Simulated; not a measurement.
# RbLuO2, PBE: a self-consistent calculation at fixed positions

Program: an electronic-structure code (development build), plane waves with its own PAW datasets. The cell matches entry 1528053 of the Crystallography Open Database, at 1.007 times its volume per atom.

## Input

Lengths are in Å, energies in eV and positions fractional. Keys for the starting density, mixing and convergence are left out.

```yaml
crystal:
  lattice:
    - [3.407883, 0.0, 0.0]
    - [-1.703942, 2.951317, 0.0]
    - [0.0, -1.967541, 6.39813]
  atoms:
    - { symbol: Rb, position: [0.0, 0.0, 0.0] }
    - { symbol: Lu, position: [0.5, 1.0, 0.5] }
    - { symbol: O, position: [0.223, 0.446, 0.669] }
    - { symbol: O, position: [0.777, 0.554, 0.331] }
kpoints:
  mp_grid: { grid: [6, 6, 3], shift: [0.0, 0.0, 0.0] }
magnetization:
  spin_polarized: false
scf:
  occupations: { method: fermi_dirac }
  lower_state_search: "off"
hamiltonian:
  pseudopotentials: { kind: paw }
  xc: pbe
basis:
  ecutwfc: 420
```

## Result

- Free energy: -19140.2492 eV per cell, -4785.0623 eV per atom (its zero depends on the PAW datasets)
- Energy extrapolated to zero smearing: -19140.2492 eV per cell
- Valence electrons: 46
- k-points at the start of the run: 34
- Spin: not polarised

Electrons near each atom are the smooth valence density's integral over a sphere (radii in Å: Rb 1.40, Lu 1.40, O 0.95). The spheres may overlap, only waves up to 11 Å⁻¹ are summed, and the values aren't ionic charges.

| Atom | Electrons |
|---|---|
| Rb 1 | 7.54 |
| Lu 2 | 23.16 |
| O 3 | 5.70 |
| O 4 | 5.70 |

Long-wave Fourier components of the smooth valence density, as its integral over the cell times exp(-iG·r), in electrons:

| h k l | d, Å | Re | Im |
|---|---|---|---|
| 0 0 1 | 6.398 | -20.9 | 0.00 |
| 0 0 2 | 3.199 | 17.3 | 0.00 |
| 1 0 0 | 2.917 | -11.4 | 0.00 |
| 1 -1 0 | 2.917 | -11.4 | 0.00 |
| 0 1 -1 | 2.917 | -11.4 | 0.00 |
| 0 1 0 | 2.821 | 12.1 | 0.00 |
| 1 0 -1 | 2.821 | 12.1 | 0.00 |
| 1 -1 1 | 2.821 | 12.1 | 0.00 |
| 0 1 -2 | 2.514 | 24.8 | 0.00 |
| 1 0 1 | 2.514 | 24.8 | 0.00 |
| 1 -1 -1 | 2.514 | 24.8 | 0.00 |
| 1 0 -2 | 2.340 | -6.30 | 0.00 |
| 0 1 1 | 2.340 | -6.30 | 0.00 |
| 1 -1 2 | 2.340 | -6.30 | 0.00 |

This state isn't known to be the ground state.
